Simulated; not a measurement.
# PdCl4I2, PBE: a self-consistent calculation at fixed positions

Program: an electronic-structure code (development build), plane waves with its own PAW datasets. The cell is a known structure type with other elements put in, then strained and with its atoms displaced. It was generated, and needn't be a real material.

## Input

Lengths are in Å, energies in eV and positions fractional. Keys for the starting density, mixing and convergence are left out.

```yaml
crystal:
  lattice:
    - [7.372619, -0.022094, 0.005048]
    - [-0.022094, 7.329718, -0.026603]
    - [0.003017, -0.015903, 4.368994]
  atoms:
    - { symbol: Pd, position: [0.994327, 0.001415, 0.987051] }
    - { symbol: Cl, position: [0.258315, 0.263224, 0.00984] }
    - { symbol: Cl, position: [0.750264, 0.222229, 0.9486] }
    - { symbol: Cl, position: [0.745686, 0.766545, 0.996293] }
    - { symbol: Cl, position: [0.22973, 0.782855, 0.043482] }
    - { symbol: I, position: [0.999744, 0.510777, 0.500162] }
    - { symbol: I, position: [0.461795, 0.051592, 0.533162] }
kpoints:
  mp_grid: { grid: [3, 3, 4], shift: [0.0, 0.0, 0.0] }
magnetization:
  spin_polarized: false
scf:
  occupations: { method: fermi_dirac }
  lower_state_search: "off"
hamiltonian:
  pseudopotentials: { kind: paw }
  xc: pbe
basis:
  ecutwfc: 420
```

## Result

- Free energy: -26315.7134 eV per cell, -3759.3876 eV per atom (its zero depends on the PAW datasets)
- Energy extrapolated to zero smearing: -26315.5645 eV per cell
- Valence electrons: 80
- k-points at the start of the run: 19
- Spin: not polarised

Electrons near each atom are the smooth valence density's integral over a sphere (radii in Å: Pd 1.40, Cl 1.28, I 1.40). The spheres may overlap, only waves up to 11 Å⁻¹ are summed, and the values aren't ionic charges.

| Atom | Electrons |
|---|---|
| Pd 1 | 16.96 |
| Cl 2 | 5.99 |
| Cl 3 | 6.05 |
| Cl 4 | 6.03 |
| Cl 5 | 6.07 |
| I 6 | 14.83 |
| I 7 | 14.81 |

Long-wave Fourier components of the smooth valence density, as its integral over the cell times exp(-iG·r), in electrons:

| h k l | d, Å | Re | Im |
|---|---|---|---|
| 1 0 0 | 7.372 | 17.3 | -2.91 |
| 0 1 0 | 7.330 | 18.2 | -3.96 |
| 1 -1 0 | 5.213 | -10.0 | -7.62 |
| 1 1 0 | 5.182 | -12.4 | 4.17 |
| 0 0 1 | 4.369 | 8.31 | 3.87 |
| 0 1 -1 | 3.765 | 13.0 | -0.58 |
| 1 0 1 | 3.761 | 10.6 | 1.79 |
| 1 0 -1 | 3.756 | 15.3 | 4.62 |
| 0 1 1 | 3.741 | 18.7 | 6.24 |
| 2 0 0 | 3.686 | 17.8 | 5.50 |
| 0 2 0 | 3.665 | 17.3 | -6.88 |
| 1 -1 1 | 3.359 | 33.6 | 5.78 |
| 1 1 -1 | 3.347 | 34.1 | 0.83 |
| 1 -1 -1 | 3.339 | 32.4 | 8.36 |

This state isn't known to be the ground state.
